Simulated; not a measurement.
# NaZn4As3, a composed functional: a self-consistent calculation at fixed positions

Program: an electronic-structure code (development build), plane waves with its own PAW datasets. The cell is disordered. It was generated, and needn't be a real material.

## Input

Lengths are in Å, energies in eV and positions fractional. Keys for the starting density, mixing and convergence are left out.

```yaml
crystal:
  lattice:
    - [5.796579, 0.475818, 0.266604]
    - [1.370324, 5.87576, 0.725195]
    - [0.411725, -0.062542, 5.586031]
  atoms:
    - { symbol: Na, position: [0.733933, 0.191317, 0.626838] }
    - { symbol: Zn, position: [0.293083, 0.993703, 0.734918] }
    - { symbol: Zn, position: [0.903099, 0.739606, 0.026317] }
    - { symbol: Zn, position: [0.490463, 0.520325, 0.032383] }
    - { symbol: Zn, position: [0.411473, 0.943986, 0.233407] }
    - { symbol: As, position: [0.954921, 0.213223, 0.096179] }
    - { symbol: As, position: [0.241952, 0.580715, 0.608539] }
    - { symbol: As, position: [0.74858, 0.694717, 0.559962] }
kpoints:
  mp_grid: { grid: [3, 3, 3], shift: [0.5, 0.0, 0.5] }
magnetization:
  spin_polarized: false
scf:
  occupations: { method: cold, width: 0.1787 }
  lower_state_search: "off"
hamiltonian:
  pseudopotentials: { kind: paw }
  xc: { exchange: { slater: 0.47, rpw86: 0.53 }, correlation: pbe }
basis:
  ecutwfc: 420
```

## Result

- Free energy: -29064.8184 eV per cell, -3633.1023 eV per atom (its zero depends on the PAW datasets)
- Energy extrapolated to zero smearing: -29064.8205 eV per cell
- Valence electrons: 102
- k-points at the start of the run: 14
- Spin: not polarised

Electrons near each atom are the smooth valence density's integral over a sphere (radii in Å: Na 1.40, Zn 1.40, As 1.40). The spheres may overlap, only waves up to 11 Å⁻¹ are summed, and the values aren't ionic charges.

| Atom | Electrons |
|---|---|
| Na 1 | 8.30 |
| Zn 2 | 10.97 |
| Zn 3 | 10.89 |
| Zn 4 | 10.95 |
| Zn 5 | 10.96 |
| As 6 | 13.72 |
| As 7 | 13.70 |
| As 8 | 13.75 |

Long-wave Fourier components of the smooth valence density, as its integral over the cell times exp(-iG·r), in electrons:

| h k l | d, Å | Re | Im |
|---|---|---|---|
| 0 1 0 | 5.754 | -0.74 | 14.6 |
| 0 0 1 | 5.538 | 3.79 | 7.44 |
| 1 0 0 | 5.518 | -1.35 | 1.25 |
| 1 1 0 | 4.755 | 2.03 | -11.2 |
| 0 1 1 | 4.191 | -2.43 | -13.7 |
| 1 0 1 | 4.084 | 12.0 | 0.57 |
| 1 1 1 | 3.908 | -0.99 | -4.83 |
| 0 1 -1 | 3.816 | 6.38 | -3.26 |
| 1 0 -1 | 3.754 | 2.50 | 1.31 |
| 1 -1 0 | 3.495 | -0.80 | 2.03 |
| 1 1 -1 | 3.367 | 18.1 | -10.8 |
| 1 -1 -1 | 2.960 | 5.42 | -0.51 |
| 1 -1 1 | 2.951 | 16.7 | -2.39 |
| 1 2 0 | 2.936 | -22.4 | -44.1 |

This state isn't known to be the ground state.
